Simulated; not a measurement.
# Zn2Tb2, PBE: a self-consistent calculation at fixed positions

Program: an electronic-structure code (development build), plane waves with its own PAW datasets. The cell matches entry 1539648 of the Crystallography Open Database, at 1.037 times its volume per atom.

## Input

Lengths are in Å, energies in eV and positions fractional. Keys for the starting density, mixing and convergence are left out.

```yaml
crystal:
  lattice:
    - [3.60990475, 0.0, 0.0]
    - [0.0, 3.60990475, 0.0]
    - [0.0, 0.0, 7.21980951]
  atoms:
    - { symbol: Zn, position: [0.5, 0.5, 0.25] }
    - { symbol: Zn, position: [0.5, 0.5, 0.75] }
    - { symbol: Tb, position: [0.0, 0.0, 0.0], spin: 6.0 }
    - { symbol: Tb, position: [0.0, 0.0, 0.5], spin: 6.0 }
kpoints:
  mp_grid: { grid: [5, 5, 3], shift: [0.5, 0.5, 0.0] }
magnetization:
  spin_polarized: true
scf:
  occupations: { method: fermi_dirac }
hamiltonian:
  pseudopotentials: { kind: paw }
  xc: pbe
basis:
  ecutwfc: 420
```

## Result

- Free energy: -26527.0189 eV per cell, -6631.7547 eV per atom (its zero depends on the PAW datasets)
- Energy extrapolated to zero smearing: -26526.7989 eV per cell
- Valence electrons: 62
- k-points at the start of the run: 38 (the crystal's symmetry wasn't imposed)
- Spin: collinear
- Total spin moment of the cell: about 12.3 μB

Electrons near each atom are the smooth valence density's integral over a sphere (radii in Å: Zn 1.40, Tb 1.40). The spheres may overlap, only waves up to 11 Å⁻¹ are summed, and the values aren't ionic charges. The spin moments are the program's own, from other spheres that don't overlap.

| Atom | Electrons | Spin moment, μB |
|---|---|---|
| Zn 1 | 11.18 | 0.03 |
| Zn 2 | 11.18 | 0.03 |
| Tb 3 | 16.79 | 5.90 |
| Tb 4 | 16.79 | 5.90 |

Long-wave Fourier components of the smooth valence density, as its integral over the cell times exp(-iG·r), in electrons:

| h k l | d, Å | Re | Im |
|---|---|---|---|
| 0 0 2 | 3.610 | 7.55 | 0.00 |
| 0 1 0 | 3.610 | 7.55 | 0.00 |
| 1 0 0 | 3.610 | 7.55 | 0.00 |
| 0 1 2 | 2.553 | 35.3 | 0.00 |
| 0 1 -2 | 2.553 | 35.3 | 0.00 |
| 1 0 2 | 2.553 | 35.3 | 0.00 |
| 1 0 -2 | 2.553 | 35.3 | 0.00 |
| 1 1 0 | 2.553 | 35.3 | 0.00 |
| 1 -1 0 | 2.553 | 35.3 | 0.00 |
| 1 1 2 | 2.084 | 3.27 | 0.00 |
| 1 1 -2 | 2.084 | 3.27 | 0.00 |
| 1 -1 2 | 2.084 | 3.27 | 0.00 |
| 1 -1 -2 | 2.084 | 3.27 | 0.00 |
| 0 0 4 | 1.805 | 24.8 | 0.00 |

This state isn't known to be the ground state. An open f shell has many self-consistent states, and a run often ends in a higher one.
